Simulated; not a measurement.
# Cu2Zn4, PBE +U: a self-consistent calculation at fixed positions

Program: an electronic-structure code (development build), plane waves with its own PAW datasets. The cell is a known structure type with other elements put in, at an estimated volume. It was generated, and needn't be a real material.

## Input

Lengths are in Å, energies in eV and positions fractional. Keys for the starting density, mixing and convergence are left out.

```yaml
crystal:
  lattice:
    - [0.0, 3.567437, 3.567437]
    - [3.567437, 0.0, 3.567437]
    - [3.567437, 3.567437, 0.0]
  atoms:
    - { symbol: Cu, position: [0.0, 0.0, 0.0], spin: 1.0 }
    - { symbol: Cu, position: [0.25, 0.25, 0.25], spin: 1.0 }
    - { symbol: Zn, position: [0.625, 0.625, 0.625] }
    - { symbol: Zn, position: [0.125, 0.625, 0.625] }
    - { symbol: Zn, position: [0.625, 0.625, 0.125] }
    - { symbol: Zn, position: [0.625, 0.125, 0.625] }
kpoints:
  mp_grid: { grid: [5, 5, 5], shift: [0.0, 0.0, 0.0] }
magnetization:
  spin_polarized: true
scf:
  occupations: { method: fermi_dirac }
hamiltonian:
  pseudopotentials: { kind: paw }
  xc: pbe
  hubbard:
    sites: [{ species: Cu, l: d, u_eff: 2.7 }]
    projectors: all-electron-ortho-atomic
basis:
  ecutwfc: 420
```

## Result

- Free energy: -26525.4510 eV per cell, -4420.9085 eV per atom (its zero depends on the PAW datasets)
- Energy extrapolated to zero smearing: -26525.4194 eV per cell
- Valence electrons: 86
- k-points at the start of the run: 10
- Spin: collinear, with every site's spin moment under 0.01 μB

Electrons near each atom are the smooth valence density's integral over a sphere (radii in Å: Cu 1.40, Zn 1.40). The spheres may overlap, only waves up to 11 Å⁻¹ are summed, and the values aren't ionic charges.

| Atom | Electrons |
|---|---|
| Cu 1 | 18.25 |
| Cu 2 | 18.25 |
| Zn 3 | 11.44 |
| Zn 4 | 11.44 |
| Zn 5 | 11.44 |
| Zn 6 | 11.44 |

Long-wave Fourier components of the smooth valence density, as its integral over the cell times exp(-iG·r), in electrons:

| h k l | d, Å | Re | Im |
|---|---|---|---|
| 0 0 1 | 4.119 | 2.58 | -2.58 |
| 0 1 0 | 4.119 | 2.58 | -2.58 |
| 1 0 0 | 4.119 | 2.58 | -2.58 |
| 1 1 1 | 4.119 | 2.58 | 2.58 |
| 0 1 -1 | 2.523 | 26.7 | 0.00 |
| 1 0 -1 | 2.523 | 26.7 | 0.00 |
| 1 1 2 | 2.523 | 26.7 | 0.00 |
| 1 2 1 | 2.523 | 26.7 | 0.00 |
| 1 -1 0 | 2.523 | 26.7 | 0.00 |
| 2 1 1 | 2.523 | 26.7 | 0.00 |
| 0 1 2 | 2.151 | 21.5 | 21.5 |
| 0 2 1 | 2.151 | 21.5 | 21.5 |
| 1 0 2 | 2.151 | 21.5 | 21.5 |
| 1 1 -1 | 2.151 | 21.5 | -21.5 |

This state isn't known to be the ground state.
